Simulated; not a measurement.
# Si8Li4Ca4, r2SCAN: a self-consistent calculation at fixed positions

Program: an electronic-structure code (development build), plane waves with its own PAW datasets. The cell is a crystal's, with a point defect. It was generated, and needn't be a real material.

## Input

Lengths are in Å, energies in eV and positions fractional. Keys for the starting density, mixing and convergence are left out.

```yaml
crystal:
  lattice:
    - [7.546837, 0.095475, 0.162054]
    - [0.045464, 3.851787, -0.106098]
    - [0.217087, -0.298471, 10.154765]
  atoms:
    - { symbol: Si, position: [0.225232, 0.222908, 0.437594] }
    - { symbol: Si, position: [0.255862, 0.77399, 0.92817] }
    - { symbol: Si, position: [0.72878, 0.258015, 0.083384] }
    - { symbol: Li, position: [0.774569, 0.74922, 0.584611] }
    - { symbol: Li, position: [0.000566, 0.232565, 0.596537] }
    - { symbol: Li, position: [0.502069, 0.77828, 0.120239] }
    - { symbol: Si, position: [0.485113, 0.230148, 0.895734] }
    - { symbol: Li, position: [0.000841, 0.752711, 0.402504] }
    - { symbol: Si, position: [0.663238, 0.238592, 0.672627] }
    - { symbol: Si, position: [0.822795, 0.775164, 0.188821] }
    - { symbol: Si, position: [0.178387, 0.280792, 0.834148] }
    - { symbol: Si, position: [0.355718, 0.759322, 0.315784] }
    - { symbol: Ca, position: [0.124914, 0.224891, 0.148504] }
    - { symbol: Ca, position: [0.365512, 0.754072, 0.654242] }
    - { symbol: Ca, position: [0.623533, 0.270538, 0.36277] }
    - { symbol: Ca, position: [0.83892, 0.729628, 0.882771] }
kpoints:
  mp_grid: { grid: [3, 5, 2], shift: [0.5, 0.0, 0.0] }
magnetization:
  spin_polarized: false
scf:
  occupations: { method: gaussian, width: 0.0609 }
  lower_state_search: "off"
hamiltonian:
  pseudopotentials: { kind: paw }
  xc: r2scan
basis:
  ecutwfc: 500
```

## Result

- Free energy: -13222.2427 eV per cell, -826.3902 eV per atom (its zero depends on the PAW datasets)
- Energy extrapolated to zero smearing: -13222.2348 eV per cell
- Valence electrons: 84
- k-points at the start of the run: 16
- Spin: not polarised

Electrons near each atom are the smooth valence density's integral over a sphere (radii in Å: Si 1.40, Li 1.40, Ca 1.40). The spheres may overlap, only waves up to 11 Å⁻¹ are summed, and the values aren't ionic charges.

| Atom | Electrons |
|---|---|
| Si 1 | 3.40 |
| Si 2 | 3.69 |
| Si 3 | 3.57 |
| Li 4 | 3.15 |
| Li 5 | 2.95 |
| Li 6 | 3.13 |
| Si 7 | 3.29 |
| Li 8 | 2.86 |
| Si 9 | 3.34 |
| Si 10 | 3.53 |
| Si 11 | 3.70 |
| Si 12 | 3.44 |
| Ca 13 | 8.51 |
| Ca 14 | 8.55 |
| Ca 15 | 8.57 |
| Ca 16 | 8.48 |

Long-wave Fourier components of the smooth valence density, as the integral over the cell of the density times exp(-iG·r), in electrons:

| h k l | d, Å | Re | Im |
|---|---|---|---|
| 0 0 1 | 10.135 | 1.96 | -0.89 |
| 1 0 0 | 7.540 | -2.35 | 0.12 |
| 1 0 1 | 6.181 | 7.92 | -0.39 |
| 1 0 -1 | 5.926 | 5.91 | 2.55 |
| 0 0 2 | 5.068 | -3.66 | 0.37 |
| 1 0 2 | 4.294 | -4.61 | 0.79 |
| 1 0 -2 | 4.123 | 10.7 | 3.12 |
| 0 1 0 | 3.846 | 1.15 | 0.60 |
| 2 0 0 | 3.770 | -6.33 | -0.68 |
| 0 1 -1 | 3.667 | 12.3 | 2.65 |
| 2 0 1 | 3.585 | -17.6 | -2.91 |
| 0 1 1 | 3.529 | -11.4 | 0.38 |
| 2 0 -1 | 3.484 | 12.5 | 4.69 |
| 1 1 0 | 3.463 | -0.98 | -3.52 |

This state isn't known to be the ground state.
